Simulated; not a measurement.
# Sm2Cl6W, PBEsol: a self-consistent calculation at fixed positions

Program: an electronic-structure code (development build), plane waves with its own PAW datasets. The cell is a slab in vacuum. It was generated, and needn't be a real material.

## Input

Lengths are in Å, energies in eV and positions fractional. Keys for the starting density, mixing and convergence are left out.

```yaml
crystal:
  lattice:
    - [6.697556, 0.0, 0.0]
    - [3.361561, 5.821332, 0.0]
    - [0.0, 0.0, 14.140103]
  atoms:
    - { symbol: Sm, position: [0.287951, 0.293996, 0.050882] }
    - { symbol: Sm, position: [0.958139, 0.961229, 0.243952] }
    - { symbol: Cl, position: [0.445244, 0.464004, 0.247896] }
    - { symbol: Cl, position: [0.797337, 0.28636, 0.045873] }
    - { symbol: Cl, position: [0.812991, 0.79491, 0.048942] }
    - { symbol: Cl, position: [0.441648, 0.986915, 0.242539] }
    - { symbol: Cl, position: [0.285884, 0.805375, 0.044649] }
    - { symbol: Cl, position: [0.973255, 0.444959, 0.245519] }
    - { symbol: W, position: [0.301417, 0.295378, 0.347708] }
kpoints:
  mp_grid: { grid: [3, 3, 1], shift: [0.0, 0.0, 0.0] }
magnetization:
  spin_polarized: false
scf:
  occupations: { method: fermi_dirac }
  lower_state_search: "off"
hamiltonian:
  pseudopotentials: { kind: paw }
  xc: pbesol
basis:
  ecutwfc: 420
```

## Result

- Free energy: -32906.0700 eV per cell, -3656.2300 eV per atom (its zero depends on the PAW datasets)
- Energy extrapolated to zero smearing: -32904.9795 eV per cell
- Valence electrons: 88
- k-points at the start of the run: 5
- Spin: not polarised

Electrons near each atom are the smooth valence density's integral over a sphere (radii in Å: Sm 1.40, Cl 1.28, W 1.40). The spheres may overlap, only waves up to 11 Å⁻¹ are summed, and the values aren't ionic charges.

| Atom | Electrons |
|---|---|
| Sm 1 | 13.46 |
| Sm 2 | 13.52 |
| Cl 3 | 6.24 |
| Cl 4 | 6.12 |
| Cl 5 | 6.12 |
| Cl 6 | 6.24 |
| Cl 7 | 6.12 |
| Cl 8 | 6.21 |
| W 9 | 12.38 |

Long-wave Fourier components of the smooth valence density, as its integral over the cell times exp(-iG·r), in electrons:

| h k l | d, Å | Re | Im |
|---|---|---|---|
| 0 0 1 | 14.140 | 27.8 | -57.4 |
| 0 0 2 | 7.070 | -9.55 | -9.49 |
| 0 1 0 | 5.821 | 2.77 | -17.3 |
| 1 1 0 | 5.811 | -9.13 | 14.2 |
| 1 0 0 | 5.800 | 3.32 | -17.4 |
| 0 1 1 | 5.383 | -9.36 | -3.79 |
| 0 1 -1 | 5.383 | 12.1 | 4.01 |
| 1 1 1 | 5.375 | 10.9 | 3.75 |
| 1 1 -1 | 5.375 | -9.97 | -4.14 |
| 1 0 1 | 5.366 | -8.42 | -4.31 |
| 1 0 -1 | 5.366 | 12.8 | 3.67 |
| 0 0 3 | 4.713 | 24.6 | 2.63 |
| 0 1 2 | 4.494 | -0.88 | -4.60 |
| 0 1 -2 | 4.494 | -11.6 | 1.25 |

This state isn't known to be the ground state.
